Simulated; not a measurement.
# SnTe2N2H4, PBE: a self-consistent calculation at fixed positions

Program: an electronic-structure code (development build), plane waves with its own PAW datasets. The cell is a known structure type with other elements put in, at an estimated volume. It was generated, and needn't be a real material.

## Input

Lengths are in Å, energies in eV and positions fractional. Keys for the starting density, mixing and convergence are left out.

```yaml
crystal:
  lattice:
    - [0.0, 3.707682, 0.0]
    - [6.10186, -1.853841, 0.0]
    - [1.558018, 0.0, -5.538024]
  atoms:
    - { symbol: Sn, position: [0.0, 0.0, 0.0] }
    - { symbol: Te, position: [0.8812, 0.7624, 0.7537] }
    - { symbol: Te, position: [0.1188, 0.2376, 0.2463] }
    - { symbol: "N", position: [0.6067, 0.2134, 0.7706] }
    - { symbol: "N", position: [0.3933, 0.7866, 0.2294] }
    - { symbol: H, position: [0.61, 0.22, 0.566] }
    - { symbol: H, position: [0.39, 0.78, 0.434] }
    - { symbol: H, position: [0.701, 0.402, 0.7762] }
    - { symbol: H, position: [0.299, 0.598, 0.2238] }
kpoints:
  mp_grid: { grid: [5, 3, 3], shift: [0.0, 0.5, 0.5] }
magnetization:
  spin_polarized: false
scf:
  occupations: { method: gaussian, width: 0.0706 }
  lower_state_search: "off"
hamiltonian:
  pseudopotentials: { kind: paw }
  xc: pbe
basis:
  ecutwfc: 420
```

## Result

- Free energy: -20810.6846 eV per cell, -2312.2983 eV per atom (its zero depends on the PAW datasets)
- Energy extrapolated to zero smearing: -20810.6817 eV per cell
- Valence electrons: 60
- k-points at the start of the run: 23
- Spin: not polarised

Electrons near each atom are the smooth valence density's integral over a sphere (radii in Å: Sn 1.40, Te 1.40, N 1.02, H 0.66). The spheres may overlap, only waves up to 11 Å⁻¹ are summed, and the values aren't ionic charges.

| Atom | Electrons |
|---|---|
| Sn 1 | 12.77 |
| Te 2 | 14.32 |
| Te 3 | 14.32 |
| N 4 | 4.94 |
| N 5 | 4.94 |
| H 6 | 0.75 |
| H 7 | 0.75 |
| H 8 | 0.77 |
| H 9 | 0.77 |

Long-wave Fourier components of the smooth valence density, as its integral over the cell times exp(-iG·r), in electrons:

| h k l | d, Å | Re | Im |
|---|---|---|---|
| 0 1 0 | 5.874 | 14.9 | 0.00 |
| 0 0 1 | 5.538 | 12.1 | 0.00 |
| 0 1 1 | 4.717 | -4.51 | 0.00 |
| 0 1 -1 | 3.575 | 21.8 | 0.00 |
| 1 0 0 | 3.536 | 17.4 | 0.00 |
| 1 -1 0 | 3.536 | 17.4 | 0.00 |
| 1 0 1 | 3.097 | -10.1 | 0.00 |
| 1 -1 -1 | 3.097 | -10.1 | 0.00 |
| 0 2 1 | 2.946 | 6.97 | 0.00 |
| 0 2 0 | 2.937 | -17.0 | 0.00 |
| 1 0 -1 | 2.876 | 25.8 | 0.00 |
| 1 -1 1 | 2.876 | 25.8 | 0.00 |
| 0 1 2 | 2.816 | 6.01 | 0.00 |
| 0 0 2 | 2.769 | -16.5 | 0.00 |

This state isn't known to be the ground state.
